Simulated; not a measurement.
# Lu2B2Al, r2SCAN: a self-consistent calculation at fixed positions

Program: an electronic-structure code (development build), plane waves with its own PAW datasets. The cell is a known structure type with other elements put in, then strained and with its atoms displaced. It was generated, and needn't be a real material.

## Input

Lengths are in Å, energies in eV and positions fractional. Keys for the starting density, mixing and convergence are left out.

```yaml
crystal:
  lattice:
    - [0.078173, 0.032468, 3.598657]
    - [3.83902, -2.646553, 1.858572]
    - [3.765617, 2.653643, -1.694138]
  atoms:
    - { symbol: Lu, position: [0.556364, 0.717509, 0.765718] }
    - { symbol: Lu, position: [0.534899, 0.265386, 0.322073] }
    - { symbol: B, position: [0.804123, 0.711485, 0.275657] }
    - { symbol: B, position: [0.269335, 0.272971, 0.689763] }
    - { symbol: Al, position: [0.007119, 0.999103, 0.01586] }
kpoints:
  mp_grid: { grid: [6, 4, 4], shift: [0.0, 0.0, 0.0] }
magnetization:
  spin_polarized: false
scf:
  occupations: { method: fermi_dirac }
  lower_state_search: "off"
hamiltonian:
  pseudopotentials: { kind: paw }
  xc: r2scan
basis:
  ecutwfc: 500
```

## Result

- Free energy: -30341.1653 eV per cell, -6068.2331 eV per atom (its zero depends on the PAW datasets)
- Energy extrapolated to zero smearing: -30341.1243 eV per cell
- Valence electrons: 59
- k-points at the start of the run: 52
- Spin: not polarised

Electrons near each atom are the smooth valence density's integral over a sphere (radii in Å: Lu 1.40, B 1.15, Al 1.40). The spheres may overlap, only waves up to 11 Å⁻¹ are summed, and the values aren't ionic charges.

| Atom | Electrons |
|---|---|
| Lu 1 | 23.18 |
| Lu 2 | 23.18 |
| B 3 | 2.74 |
| B 4 | 2.74 |
| Al 5 | 2.54 |

Long-wave Fourier components of the smooth valence density, as its integral over the cell times exp(-iG·r), in electrons:

| h k l | d, Å | Re | Im |
|---|---|---|---|
| 0 0 1 | 4.367 | -6.62 | 1.68 |
| 0 1 0 | 4.362 | -5.44 | -0.36 |
| 0 1 1 | 3.800 | -31.1 | 8.68 |
| 1 1 0 | 3.306 | 0.43 | -0.09 |
| 1 0 -1 | 3.197 | 6.42 | 1.06 |
| 1 0 0 | 3.006 | -32.2 | 9.65 |
| 1 1 -1 | 2.957 | -32.5 | -1.72 |
| 0 1 -1 | 2.666 | 28.3 | 10.5 |
| 1 1 1 | 2.401 | 25.3 | -13.9 |
| 1 2 0 | 2.374 | 28.6 | -5.15 |
| 1 -1 -1 | 2.316 | 26.5 | -1.73 |
| 1 0 -2 | 2.295 | 25.7 | 6.46 |
| 0 1 2 | 2.289 | 11.7 | -6.68 |
| 0 2 1 | 2.287 | 12.8 | -2.20 |

This state isn't known to be the ground state.
